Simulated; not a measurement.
# O7Be4Te, r2SCAN: a self-consistent calculation at fixed positions

Program: an electronic-structure code (development build), plane waves with its own PAW datasets. The cell is a slab in vacuum. It was generated, and needn't be a real material.

## Input

Lengths are in Å, energies in eV and positions fractional. Keys for the starting density, mixing and convergence are left out.

```yaml
crystal:
  lattice:
    - [5.20478, 0.0, 0.0]
    - [-2.673854, -4.568611, 0.0]
    - [0.0, 0.0, 20.26965097]
  atoms:
    - { symbol: O, position: [0.032094, 0.932379, 0.58060787] }
    - { symbol: O, position: [0.868879, 0.108694, 0.47508082] }
    - { symbol: O, position: [0.860803, 0.609903, 0.47690203] }
    - { symbol: O, position: [0.531449, 0.435483, 0.58044119] }
    - { symbol: O, position: [0.535843, 0.934874, 0.57923581] }
    - { symbol: O, position: [0.027226, 0.4356, 0.58065386] }
    - { symbol: O, position: [0.371128, 0.107395, 0.47408647] }
    - { symbol: Be, position: [0.865707, 0.611278, 0.552743] }
    - { symbol: Be, position: [0.353547, 0.082635, 0.55341384] }
    - { symbol: Be, position: [0.869775, 0.096925, 0.5548015] }
    - { symbol: Be, position: [0.701233, 0.279573, 0.44654839] }
    - { symbol: Te, position: [0.03477, 0.952251, 0.41934615] }
kpoints:
  mp_grid: { grid: [4, 4, 1], shift: [0.0, 0.0, 0.0] }
magnetization:
  spin_polarized: false
scf:
  occupations: { method: fermi_dirac, width: 0.0246 }
  lower_state_search: "off"
hamiltonian:
  pseudopotentials: { kind: paw }
  xc: r2scan
efield:
  axis: 3
  dipole_correction: true
basis:
  ecutwfc: 500
```

## Result

- Free energy: -11345.2921 eV per cell, -945.4410 eV per atom (its zero depends on the PAW datasets)
- Energy extrapolated to zero smearing: -11345.2822 eV per cell
- Valence electrons: 66
- k-points at the start of the run: 10
- Spin: not polarised

Electrons near each atom are the smooth valence density's integral over a sphere (radii in Å: O 0.95, Be 1.31, Te 1.40). The spheres may overlap, only waves up to 11 Å⁻¹ are summed, and the values aren't ionic charges.

| Atom | Electrons |
|---|---|
| O 1 | 5.89 |
| O 2 | 5.90 |
| O 3 | 5.88 |
| O 4 | 5.49 |
| O 5 | 5.56 |
| O 6 | 5.50 |
| O 7 | 5.92 |
| Be 8 | 5.21 |
| Be 9 | 4.87 |
| Be 10 | 4.96 |
| Be 11 | 3.73 |
| Te 12 | 14.71 |

Long-wave Fourier components of the smooth valence density, as the integral over the cell of the density times exp(-iG·r), in electrons:

| h k l | d, Å | Re | Im |
|---|---|---|---|
| 0 0 1 | 20.270 | -59.6 | 2.67 |
| 0 0 2 | 10.135 | 42.6 | -4.28 |
| 0 0 3 | 6.757 | -20.4 | 3.93 |
| 0 0 4 | 5.067 | -0.59 | -1.23 |
| 0 1 0 | 4.569 | 16.5 | -0.90 |
| 1 -1 0 | 4.553 | 9.53 | -12.9 |
| 1 0 0 | 4.492 | 15.7 | 3.34 |
| 0 1 1 | 4.457 | -13.9 | -4.65 |
| 0 1 -1 | 4.457 | -15.7 | 7.10 |
| 1 -1 1 | 4.442 | -11.6 | 7.18 |
| 1 -1 -1 | 4.442 | -4.71 | 16.6 |
| 1 0 1 | 4.386 | -14.6 | -9.11 |
| 1 0 -1 | 4.386 | -13.2 | 2.14 |
| 0 1 2 | 4.165 | 8.87 | 7.97 |

This state isn't known to be the ground state.
